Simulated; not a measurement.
# Y2Mn2O6, PBE +U: a self-consistent calculation at fixed positions

Program: an electronic-structure code (development build), plane waves with its own PAW datasets. The cell matches entry 2300162 of the Crystallography Open Database, at 0.984 times its volume per atom.

## Input

Lengths are in Å, energies in eV and positions fractional. Keys for the starting density, mixing and convergence are left out.

```yaml
crystal:
  lattice:
    - [3.61106914, 0.0, 0.0]
    - [-1.80553954, 3.12728011, 0.0]
    - [0.0, 0.0, 11.29394796]
  atoms:
    - { symbol: "Y", position: [0.0, 0.0, 0.0], spin: 0.0 }
    - { symbol: "Y", position: [0.0, 0.0, 0.5], spin: 0.0 }
    - { symbol: Mn, position: [0.33333, 0.66667, 0.25], spin: 4.5 }
    - { symbol: Mn, position: [0.66666, 0.33333, 0.75], spin: 4.5 }
    - { symbol: O, position: [0.0, 0.0, 0.25], spin: 0.0 }
    - { symbol: O, position: [0.0, 0.0, 0.75], spin: 0.0 }
    - { symbol: O, position: [0.33333, 0.66667, 0.08707], spin: 0.0 }
    - { symbol: O, position: [0.66666, 0.33333, 0.58707], spin: 0.0 }
    - { symbol: O, position: [0.33333, 0.66667, 0.41293], spin: 0.0 }
    - { symbol: O, position: [0.66667, 0.33334, 0.91293], spin: 0.0 }
kpoints:
  mp_grid: { grid: [6, 6, 2], shift: [0.0, 0.0, 0.0] }
magnetization:
  spin_polarized: true
scf:
  occupations: { method: fermi_dirac }
hamiltonian:
  pseudopotentials: { kind: paw }
  xc: pbe
  hubbard:
    projectors: all-electron-ortho-atomic
    sites: [{ species: Mn, l: d, u_eff: 4.31 }]
basis:
  ecutwfc: 420
```

## Result

- Free energy: -18907.5433 eV per cell, -1890.7543 eV per atom (its zero depends on the PAW datasets)
- Energy extrapolated to zero smearing: -18907.5373 eV per cell
- Valence electrons: 88
- k-points at the start of the run: 14
- Spin: collinear
- Total spin moment of the cell: about 8.0 μB

Electrons near each atom are the smooth valence density's integral over a sphere (radii in Å: Y 1.40, Mn 1.40, O 0.95). The spheres may overlap, only waves up to 11 Å⁻¹ are summed, and the values aren't ionic charges. The spin moments are the program's own, from other spheres that don't overlap.

| Atom | Electrons | Spin moment, μB |
|---|---|---|
| Y 1 | 8.97 | 0.01 |
| Y 2 | 8.97 | 0.01 |
| Mn 3 | 14.99 | 3.31 |
| Mn 4 | 14.99 | 3.31 |
| O 5 | 5.64 | -0.05 |
| O 6 | 5.64 | -0.05 |
| O 7 | 5.79 | -0.02 |
| O 8 | 5.79 | -0.02 |
| O 9 | 5.79 | -0.02 |
| O 10 | 5.79 | -0.02 |

Long-wave Fourier components of the smooth valence density, as its integral over the cell times exp(-iG·r), in electrons:

| h k l | d, Å | Re | Im |
|---|---|---|---|
| 0 0 2 | 5.647 | -10.1 | 0.00 |
| 0 1 0 | 3.127 | 0.55 | 0.00 |
| 1 -1 0 | 3.127 | 0.55 | 0.00 |
| 1 0 0 | 3.127 | 0.55 | 0.00 |
| 0 1 1 | 3.014 | 26.1 | 0.00 |
| 0 1 -1 | 3.014 | -26.1 | 0.00 |
| 1 -1 1 | 3.014 | 26.1 | 0.00 |
| 1 -1 -1 | 3.014 | -26.1 | 0.00 |
| 1 0 1 | 3.014 | -26.1 | 0.00 |
| 1 0 -1 | 3.014 | 26.1 | 0.00 |
| 0 0 4 | 2.824 | 28.1 | 0.00 |
| 0 1 2 | 2.736 | 6.69 | 0.00 |
| 0 1 -2 | 2.736 | 6.69 | 0.00 |
| 1 -1 2 | 2.736 | 6.69 | 0.00 |

This state isn't known to be the ground state.
